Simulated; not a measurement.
# Pb2Pd4Pr4, PBE: a self-consistent calculation at fixed positions

Program: an electronic-structure code (development build), plane waves with its own PAW datasets. The cell is disordered. It was generated, and needn't be a real material.

## Input

Lengths are in Å, energies in eV and positions fractional. Keys for the starting density, mixing and convergence are left out.

```yaml
crystal:
  lattice:
    - [5.804495, -0.159018, 1.465635]
    - [1.261422, 6.860081, -0.496783]
    - [1.059723, -1.608985, 6.58931]
  atoms:
    - { symbol: Pb, position: [0.035813, 0.349827, 0.730448] }
    - { symbol: Pb, position: [0.568175, 0.609375, 0.220434] }
    - { symbol: Pd, position: [0.77147, 0.823843, 0.961209] }
    - { symbol: Pd, position: [0.703036, 0.210503, 0.989318] }
    - { symbol: Pd, position: [0.463637, 0.011028, 0.805571] }
    - { symbol: Pd, position: [0.189754, 0.799646, 0.987963] }
    - { symbol: Pr, position: [0.570788, 0.129603, 0.411698] }
    - { symbol: Pr, position: [0.685644, 0.568443, 0.59866] }
    - { symbol: Pr, position: [0.051607, 0.905699, 0.475746] }
    - { symbol: Pr, position: [0.184004, 0.430925, 0.109941] }
kpoints:
  mp_grid: { grid: [4, 3, 3], shift: [0.5, 0.0, 0.5] }
magnetization:
  spin_polarized: false
scf:
  occupations: { method: fermi_dirac }
  lower_state_search: "off"
hamiltonian:
  pseudopotentials: { kind: paw }
  xc: pbe
basis:
  ecutwfc: 420
```

## Result

- Free energy: -79441.8053 eV per cell, -7944.1805 eV per atom (its zero depends on the PAW datasets)
- Energy extrapolated to zero smearing: -79440.9594 eV per cell
- Valence electrons: 152
- k-points at the start of the run: 18
- Spin: not polarised

Electrons near each atom are the smooth valence density's integral over a sphere (radii in Å: Pb 1.40, Pd 1.40, Pr 1.40). The spheres may overlap, only waves up to 11 Å⁻¹ are summed, and the values aren't ionic charges.

| Atom | Electrons |
|---|---|
| Pb 1 | 12.30 |
| Pb 2 | 12.32 |
| Pd 3 | 17.39 |
| Pd 4 | 17.49 |
| Pd 5 | 17.38 |
| Pd 6 | 17.30 |
| Pr 7 | 10.54 |
| Pr 8 | 10.60 |
| Pr 9 | 10.52 |
| Pr 10 | 10.56 |

Long-wave Fourier components of the smooth valence density, as its integral over the cell times exp(-iG·r), in electrons:

| h k l | d, Å | Re | Im |
|---|---|---|---|
| 0 1 0 | 6.487 | 13.1 | 9.27 |
| 0 0 1 | 5.914 | 34.5 | 13.8 |
| 0 1 -1 | 5.425 | 0.88 | -5.20 |
| 1 0 0 | 5.312 | -10.6 | 15.5 |
| 1 0 1 | 5.300 | -2.99 | 6.65 |
| 1 1 0 | 4.785 | -3.82 | 6.16 |
| 1 -1 1 | 4.207 | -15.0 | -5.73 |
| 1 1 1 | 4.009 | 11.3 | -5.34 |
| 0 1 1 | 3.760 | 12.5 | 22.0 |
| 1 -1 0 | 3.658 | -15.5 | -4.02 |
| 1 1 -1 | 3.485 | -5.65 | 34.9 |
| 0 2 -1 | 3.392 | -12.7 | 11.7 |
| 1 0 -1 | 3.289 | -0.01 | -0.71 |
| 1 0 2 | 3.280 | 8.71 | 2.69 |

This state isn't known to be the ground state.
